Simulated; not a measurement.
# Cu2O4Cs4, PBE +U: a self-consistent calculation at fixed positions

Program: an electronic-structure code (development build), plane waves with its own PAW datasets. The cell matches entry 1536867 of the Crystallography Open Database, at 1.033 times its volume per atom.

## Input

Lengths are in Å, energies in eV and positions fractional. Keys for the starting density, mixing and convergence are left out.

```yaml
crystal:
  lattice:
    - [-4.02022607, 4.02022607, 14.717242]
    - [2.01011304, -2.01011304, 7.358621]
    - [2.01011304, 2.01011304, -7.358621]
  atoms:
    - { symbol: Cu, position: [0.0, 0.0, 0.0] }
    - { symbol: Cu, position: [0.5, 0.0, 0.0] }
    - { symbol: O, position: [0.0, 0.5, 0.5] }
    - { symbol: O, position: [0.5, 0.5, 0.5] }
    - { symbol: O, position: [0.25, 0.0, 0.5] }
    - { symbol: O, position: [0.75, 0.0, 0.5] }
    - { symbol: Cs, position: [0.125, 0.75, 0.5] }
    - { symbol: Cs, position: [0.625, 0.75, 0.5] }
    - { symbol: Cs, position: [0.375, 0.25, 0.5] }
    - { symbol: Cs, position: [0.875, 0.25, 0.5] }
kpoints:
  mp_grid: { grid: [3, 5, 6], shift: [0.5, 0.0, 0.0] }
magnetization:
  spin_polarized: true
scf:
  occupations: { method: fermi_dirac, width: 0.0631 }
hamiltonian:
  pseudopotentials: { kind: paw }
  xc: pbe
  hubbard:
    projectors: all-electron-ortho-atomic
    sites: [{ species: Cu, l: d, u_eff: 1.35 }]
basis:
  ecutwfc: 420
```

## Result

- Free energy: -38183.9052 eV per cell, -3818.3905 eV per atom (its zero depends on the PAW datasets)
- Energy extrapolated to zero smearing: -38183.8757 eV per cell
- Valence electrons: 98
- k-points at the start of the run: 46
- Spin: collinear
- Total spin moment of the cell: about 2.0 μB

Electrons near each atom are the smooth valence density's integral over a sphere (radii in Å: Cu 1.40, O 0.95, Cs 1.40). The spheres may overlap, only waves up to 11 Å⁻¹ are summed, and the values aren't ionic charges. The spin moments are the program's own, from other spheres that don't overlap.

| Atom | Electrons | Spin moment, μB |
|---|---|---|
| Cu 1 | 18.60 | 0.08 |
| Cu 2 | 18.60 | 0.08 |
| O 3 | 5.40 | 0.46 |
| O 4 | 5.40 | 0.46 |
| O 5 | 5.40 | 0.46 |
| O 6 | 5.40 | 0.46 |
| Cs 7 | 7.00 | 0.00 |
| Cs 8 | 7.00 | 0.00 |
| Cs 9 | 7.00 | 0.00 |
| Cs 10 | 7.00 | 0.00 |

Long-wave Fourier components of the smooth valence density, as its integral over the cell times exp(-iG·r), in electrons:

| h k l | d, Å | Re | Im |
|---|---|---|---|
| 2 1 -1 | 7.359 | 30.5 | 0.00 |
| 2 0 -1 | 3.878 | 31.6 | 0.00 |
| 0 1 0 | 3.878 | 31.6 | 0.00 |
| 0 1 -1 | 3.878 | 31.6 | 0.00 |
| 2 0 0 | 3.878 | 31.6 | 0.00 |
| 4 2 -2 | 3.679 | 68.4 | 0.00 |
| 4 1 -2 | 3.110 | 29.2 | 0.00 |
| 2 2 -1 | 3.110 | 29.2 | 0.00 |
| 2 2 -2 | 3.110 | 29.2 | 0.00 |
| 4 1 -1 | 3.110 | 29.2 | 0.00 |
| 2 -1 0 | 2.843 | 0.92 | 0.00 |
| 0 0 1 | 2.843 | 0.92 | 0.00 |
| 0 2 -1 | 2.652 | 19.7 | 0.00 |
| 2 1 -2 | 2.652 | 19.7 | 0.00 |

This state isn't known to be the ground state.
